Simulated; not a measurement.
# EuRbO2, PBE: a self-consistent calculation at fixed positions

Program: an electronic-structure code (development build), plane waves with its own PAW datasets. The cell is strained, with displaced atoms. It was generated, and needn't be a real material.

## Input

Lengths are in Å, energies in eV and positions fractional. Keys for the starting density, mixing and convergence are left out.

```yaml
crystal:
  lattice:
    - [3.441036, 0.071653, 0.050387]
    - [-1.658464, 3.072709, 0.006983]
    - [-1.608002, 1.068065, 6.526477]
  atoms:
    - { symbol: Eu, position: [0.526305, 0.51386, 0.502713] }
    - { symbol: Rb, position: [0.013577, 0.025805, 0.993769] }
    - { symbol: O, position: [0.239452, 0.799625, 0.663863] }
    - { symbol: O, position: [0.795618, 0.194141, 0.330828] }
kpoints:
  mp_grid: { grid: [6, 6, 3], shift: [0.5, 0.5, 0.5] }
magnetization:
  spin_polarized: false
scf:
  occupations: { method: fermi_dirac }
  lower_state_search: "off"
hamiltonian:
  pseudopotentials: { kind: paw }
  xc: pbe
basis:
  ecutwfc: 420
```

## Result

- Free energy: -13166.9367 eV per cell, -3291.7342 eV per atom (its zero depends on the PAW datasets)
- Energy extrapolated to zero smearing: -13166.5810 eV per cell
- Valence electrons: 38
- k-points at the start of the run: 54
- Spin: not polarised

Electrons near each atom are the smooth valence density's integral over a sphere (radii in Å: Eu 1.40, Rb 1.40, O 0.95). The spheres may overlap, only waves up to 11 Å⁻¹ are summed, and the values aren't ionic charges.

| Atom | Electrons |
|---|---|
| Eu 1 | 14.99 |
| Rb 2 | 7.51 |
| O 3 | 5.67 |
| O 4 | 5.64 |

Long-wave Fourier components of the smooth valence density, as its integral over the cell times exp(-iG·r), in electrons:

| h k l | d, Å | Re | Im |
|---|---|---|---|
| 0 0 1 | 6.538 | -13.2 | 0.43 |
| 0 0 2 | 3.269 | 10.1 | -0.16 |
| 0 1 0 | 3.058 | -2.48 | 0.21 |
| 1 0 0 | 3.040 | -3.74 | 1.06 |
| 0 1 1 | 2.978 | 4.67 | -1.82 |
| 1 -1 -1 | 2.918 | -5.18 | 0.71 |
| 1 0 -1 | 2.893 | 4.84 | -0.81 |
| 1 -1 0 | 2.844 | 5.37 | 0.57 |
| 1 0 1 | 2.638 | 18.2 | -2.30 |
| 0 1 -1 | 2.601 | 17.1 | -1.24 |
| 1 -1 -2 | 2.516 | 18.0 | -1.47 |
| 0 1 2 | 2.459 | 0.29 | 0.96 |
| 1 -1 1 | 2.379 | 1.66 | 0.33 |
| 1 0 -2 | 2.373 | 0.96 | -0.29 |

This state isn't known to be the ground state.
